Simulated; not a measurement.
# H2Cl2Ca2, PBE: a self-consistent calculation at fixed positions

Program: an electronic-structure code (development build), plane waves with its own PAW datasets. The cell is a crystal's, with a point defect. It was generated, and needn't be a real material.

## Input

Lengths are in Å, energies in eV and positions fractional. Keys for the starting density, mixing and convergence are left out.

```yaml
crystal:
  lattice:
    - [3.844825, -0.040573, 0.002194]
    - [-0.040573, 3.853583, -0.005599]
    - [0.003903, -0.009958, 7.014922]
  atoms:
    - { symbol: H, position: [0.206544, 0.256007, 0.661914] }
    - { symbol: Cl, position: [0.772188, 0.740047, 0.403099] }
    - { symbol: Cl, position: [0.794374, 0.289049, 0.997498] }
    - { symbol: H, position: [0.272821, 0.770192, 0.99762] }
    - { symbol: Ca, position: [0.205833, 0.228445, 0.207218] }
    - { symbol: Ca, position: [0.780955, 0.845095, 0.807898] }
kpoints:
  mp_grid: { grid: [5, 5, 3], shift: [0.0, 0.0, 0.5] }
magnetization:
  spin_polarized: false
scf:
  occupations: { method: fermi_dirac }
  lower_state_search: "off"
hamiltonian:
  pseudopotentials: { kind: paw }
  xc: pbe
basis:
  ecutwfc: 420
```

## Result

- Free energy: -5829.6681 eV per cell, -971.6113 eV per atom (its zero depends on the PAW datasets)
- Energy extrapolated to zero smearing: -5829.6681 eV per cell
- Valence electrons: 36
- k-points at the start of the run: 38
- Spin: not polarised

Electrons near each atom are the smooth valence density's integral over a sphere (radii in Å: H 0.66, Cl 1.28, Ca 1.40). The spheres may overlap, only waves up to 11 Å⁻¹ are summed, and the values aren't ionic charges.

| Atom | Electrons |
|---|---|
| H 1 | 0.59 |
| Cl 2 | 6.23 |
| Cl 3 | 6.62 |
| H 4 | 0.66 |
| Ca 5 | 8.71 |
| Ca 6 | 8.78 |

Long-wave Fourier components of the smooth valence density, as the integral over the cell of the density times exp(-iG·r), in electrons:

| h k l | d, Å | Re | Im |
|---|---|---|---|
| 0 0 1 | 7.015 | 6.91 | -2.77 |
| 0 1 0 | 3.853 | 3.42 | -0.98 |
| 1 0 0 | 3.844 | 5.24 | 7.38 |
| 0 0 2 | 3.507 | -3.86 | 4.33 |
| 0 1 -1 | 3.381 | 8.32 | -8.43 |
| 0 1 1 | 3.373 | -6.61 | -3.28 |
| 1 0 1 | 3.373 | -7.00 | 0.14 |
| 1 0 -1 | 3.370 | 9.61 | 1.40 |
| 1 -1 0 | 2.751 | 9.84 | 2.54 |
| 1 1 0 | 2.693 | -8.61 | -0.07 |
| 0 1 -2 | 2.597 | 5.17 | -1.00 |
| 1 0 2 | 2.592 | -10.1 | 3.85 |
| 0 1 2 | 2.590 | -11.6 | 1.74 |
| 1 0 -2 | 2.590 | 7.77 | 3.55 |

This state isn't known to be the ground state.
